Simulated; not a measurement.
# GdPb3, r2SCAN0: a self-consistent calculation at fixed positions

Program: an electronic-structure code (development build), plane waves with its own PAW datasets. The cell is a known structure type with other elements put in, at an estimated volume. It was generated, and needn't be a real material.

## Input

Lengths are in Å, energies in eV and positions fractional. Keys for the starting density, mixing and convergence are left out.

```yaml
crystal:
  lattice:
    - [4.916696, 0.0, 0.0]
    - [0.0, 4.916696, 0.0]
    - [0.0, 0.0, 4.916696]
  atoms:
    - { symbol: Gd, position: [0.0, 0.0, 0.0], spin: 7.0 }
    - { symbol: Pb, position: [0.0, 0.5, 0.5], spin: 0.0 }
    - { symbol: Pb, position: [0.5, 0.0, 0.5], spin: 0.0 }
    - { symbol: Pb, position: [0.5, 0.5, 0.0], spin: 0.0 }
kpoints:
  mp_grid: { grid: [4, 4, 4], shift: [0, 0, 0] }
magnetization:
  spin_polarized: true
scf:
  occupations: { method: fermi_dirac, width: 0.0472 }
hamiltonian:
  pseudopotentials: { kind: paw }
  xc: r2scan0
basis:
  ecutwfc: 500
```

## Result

- Free energy: -45100.5592 eV per cell, -11275.1398 eV per atom (its zero depends on the PAW datasets)
- Energy extrapolated to zero smearing: -45100.5552 eV per cell
- Valence electrons: 60
- k-points at the start of the run: 10
- Spin: collinear
- Total spin moment of the cell: about 7.1 μB

Electrons near each atom are the smooth valence density's integral over a sphere (radii in Å: Gd 1.40, Pb 1.40). The spheres may overlap, only waves up to 11 Å⁻¹ are summed, and the values aren't ionic charges. The spin moments are the program's own, from other spheres that don't overlap.

| Atom | Electrons | Spin moment, μB |
|---|---|---|
| Gd 1 | 15.50 | 7.14 |
| Pb 2 | 12.04 | -0.02 |
| Pb 3 | 12.04 | -0.02 |
| Pb 4 | 12.04 | -0.02 |

Long-wave Fourier components of the smooth valence density, as its integral over the cell times exp(-iG·r), in electrons:

| h k l | d, Å | Re | Im |
|---|---|---|---|
| 0 0 1 | 4.917 | 3.25 | 0.00 |
| 0 1 0 | 4.917 | 3.25 | 0.00 |
| 1 0 0 | 4.917 | 3.25 | 0.00 |
| 0 1 1 | 3.477 | 2.82 | 0.00 |
| 0 1 -1 | 3.477 | 2.82 | 0.00 |
| 1 0 1 | 3.477 | 2.82 | 0.00 |
| 1 0 -1 | 3.477 | 2.82 | 0.00 |
| 1 1 0 | 3.477 | 2.82 | 0.00 |
| 1 -1 0 | 3.477 | 2.82 | 0.00 |
| 1 1 1 | 2.839 | 30.9 | 0.00 |
| 1 1 -1 | 2.839 | 30.9 | 0.00 |
| 1 -1 1 | 2.839 | 30.9 | 0.00 |
| 1 -1 -1 | 2.839 | 30.9 | 0.00 |
| 0 0 2 | 2.458 | 26.1 | 0.00 |

A later search on this cell and these settings reached a lower state, so the state above isn't the ground state.
